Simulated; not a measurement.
# ONa2, a composed functional: a self-consistent calculation at fixed positions

Program: an electronic-structure code (development build), plane waves with its own PAW datasets. The cell matches entry 1010876 of the Crystallography Open Database, at 0.976 times its volume per atom.

## Input

Lengths are in Å, energies in eV and positions fractional. Keys for the starting density, mixing and convergence are left out.

```yaml
crystal:
  lattice:
    - [0.0, 2.75260499, 2.75260499]
    - [2.75260499, 0.0, 2.75260499]
    - [2.75260499, 2.75260499, 0.0]
  atoms:
    - { symbol: O, position: [0.0, 0.0, 0.0] }
    - { symbol: Na, position: [0.25, 0.25, 0.25] }
    - { symbol: Na, position: [0.75, 0.75, 0.75] }
kpoints:
  mp_grid: { grid: [6, 6, 6], shift: [0.0, 0.0, 0.0] }
magnetization:
  spin_polarized: false
scf:
  occupations: { method: fermi_dirac, width: 0.0673 }
  lower_state_search: "off"
hamiltonian:
  pseudopotentials: { kind: paw }
  xc: { exchange: { pbe: 0.26, rpbe: 0.74 }, correlation: lda }
basis:
  ecutwfc: 420
```

## Result

- Free energy: -3578.0416 eV per cell, -1192.6805 eV per atom (its zero depends on the PAW datasets)
- Energy extrapolated to zero smearing: -3578.0416 eV per cell
- Valence electrons: 24
- k-points at the start of the run: 16
- Spin: not polarised

Electrons near each atom are the smooth valence density's integral over a sphere (radii in Å: O 0.95, Na 1.40). The spheres may overlap, only waves up to 11 Å⁻¹ are summed, and the values aren't ionic charges.

| Atom | Electrons |
|---|---|
| O 1 | 5.65 |
| Na 2 | 8.48 |
| Na 3 | 8.48 |

Long-wave Fourier components of the smooth valence density, as its integral over the cell times exp(-iG·r), in electrons:

| h k l | d, Å | Re | Im |
|---|---|---|---|
| 0 0 1 | 3.178 | 4.92 | 0.00 |
| 0 1 0 | 3.178 | 4.92 | 0.00 |
| 1 0 0 | 3.178 | 4.92 | 0.00 |
| 1 1 1 | 3.178 | 4.92 | 0.00 |
| 0 1 1 | 2.753 | -8.54 | 0.00 |
| 1 0 1 | 2.753 | -8.54 | 0.00 |
| 1 1 0 | 2.753 | -8.54 | 0.00 |
| 0 1 -1 | 1.946 | 13.3 | 0.00 |
| 1 0 -1 | 1.946 | 13.3 | 0.00 |
| 1 1 2 | 1.946 | 13.3 | 0.00 |
| 1 2 1 | 1.946 | 13.3 | 0.00 |
| 1 -1 0 | 1.946 | 13.3 | 0.00 |
| 2 1 1 | 1.946 | 13.3 | 0.00 |
| 0 1 2 | 1.660 | 2.14 | 0.00 |

This state isn't known to be the ground state.
